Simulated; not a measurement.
# La4Au4Ge3I, r2SCAN: a self-consistent calculation at fixed positions

Program: an electronic-structure code (development build), plane waves with its own PAW datasets. The cell is a crystal's, with a point defect. It was generated, and needn't be a real material.

## Input

Lengths are in Å, energies in eV and positions fractional. Keys for the starting density, mixing and convergence are left out.

```yaml
crystal:
  lattice:
    - [7.036077, 4.080797, -0.017634]
    - [-2.37574, 4.133419, 0.029557]
    - [-0.043154, 0.037505, 8.649219]
  atoms:
    - { symbol: La, position: [0.010721, 0.990297, 0.010769] }
    - { symbol: La, position: [0.502919, 0.535614, 0.971341] }
    - { symbol: La, position: [0.043175, 0.046869, 0.537603] }
    - { symbol: La, position: [0.472087, 0.523783, 0.506699] }
    - { symbol: Au, position: [0.151344, 0.40976, 0.269639] }
    - { symbol: Au, position: [0.676521, 0.026248, 0.247949] }
    - { symbol: Au, position: [0.350775, 0.964702, 0.746484] }
    - { symbol: Au, position: [0.822755, 0.487044, 0.756996] }
    - { symbol: Ge, position: [0.182472, 0.52061, 0.790514] }
    - { symbol: Ge, position: [0.667784, 0.002469, 0.77141] }
    - { symbol: I, position: [0.316308, 0.944573, 0.248556] }
    - { symbol: Ge, position: [0.848952, 0.479099, 0.279225] }
kpoints:
  mp_grid: { grid: [3, 4, 2], shift: [0.5, 0.0, 0.0] }
magnetization:
  spin_polarized: false
scf:
  occupations: { method: fermi_dirac }
  lower_state_search: "off"
hamiltonian:
  pseudopotentials: { kind: paw }
  xc: r2scan
total_charge: -2
basis:
  ecutwfc: 500
```

## Result

- Free energy: -98133.2583 eV per cell, -8177.7715 eV per atom (its zero depends on the PAW datasets)
- Energy extrapolated to zero smearing: -98133.1271 eV per cell
- Valence electrons: 181
- k-points at the start of the run: 14
- Spin: not polarised

Electrons near each atom are the smooth valence density's integral over a sphere (radii in Å: La 1.40, Au 1.40, Ge 1.40, I 1.40). The spheres may overlap, only waves up to 11 Å⁻¹ are summed, and the values aren't ionic charges.

| Atom | Electrons |
|---|---|
| La 1 | 8.16 |
| La 2 | 8.22 |
| La 3 | 8.19 |
| La 4 | 8.19 |
| Au 5 | 18.13 |
| Au 6 | 17.88 |
| Au 7 | 18.06 |
| Au 8 | 17.88 |
| Ge 9 | 13.00 |
| Ge 10 | 13.00 |
| I 11 | 15.28 |
| Ge 12 | 12.95 |

Long-wave Fourier components of the smooth valence density, as its integral over the cell times exp(-iG·r), in electrons:

| h k l | d, Å | Re | Im |
|---|---|---|---|
| 0 0 1 | 8.649 | 1.35 | 1.08 |
| 1 0 0 | 8.134 | -0.17 | -5.56 |
| 1 0 -1 | 5.938 | 1.22 | 10.3 |
| 1 0 1 | 5.912 | -3.62 | -5.09 |
| 0 1 0 | 4.767 | 2.69 | -3.39 |
| 0 0 2 | 4.324 | -79.4 | 14.4 |
| 0 1 1 | 4.197 | -8.37 | 0.73 |
| 0 1 -1 | 4.153 | 12.7 | 7.33 |
| 1 1 0 | 4.120 | -20.9 | -13.8 |
| 1 -1 0 | 4.106 | -32.3 | 9.04 |
| 2 0 0 | 4.067 | -29.5 | -0.37 |
| 1 0 -2 | 3.825 | 0.68 | -4.63 |
| 1 0 2 | 3.811 | -0.13 | -1.71 |
| 1 1 1 | 3.732 | 5.66 | 11.8 |

This state isn't known to be the ground state.
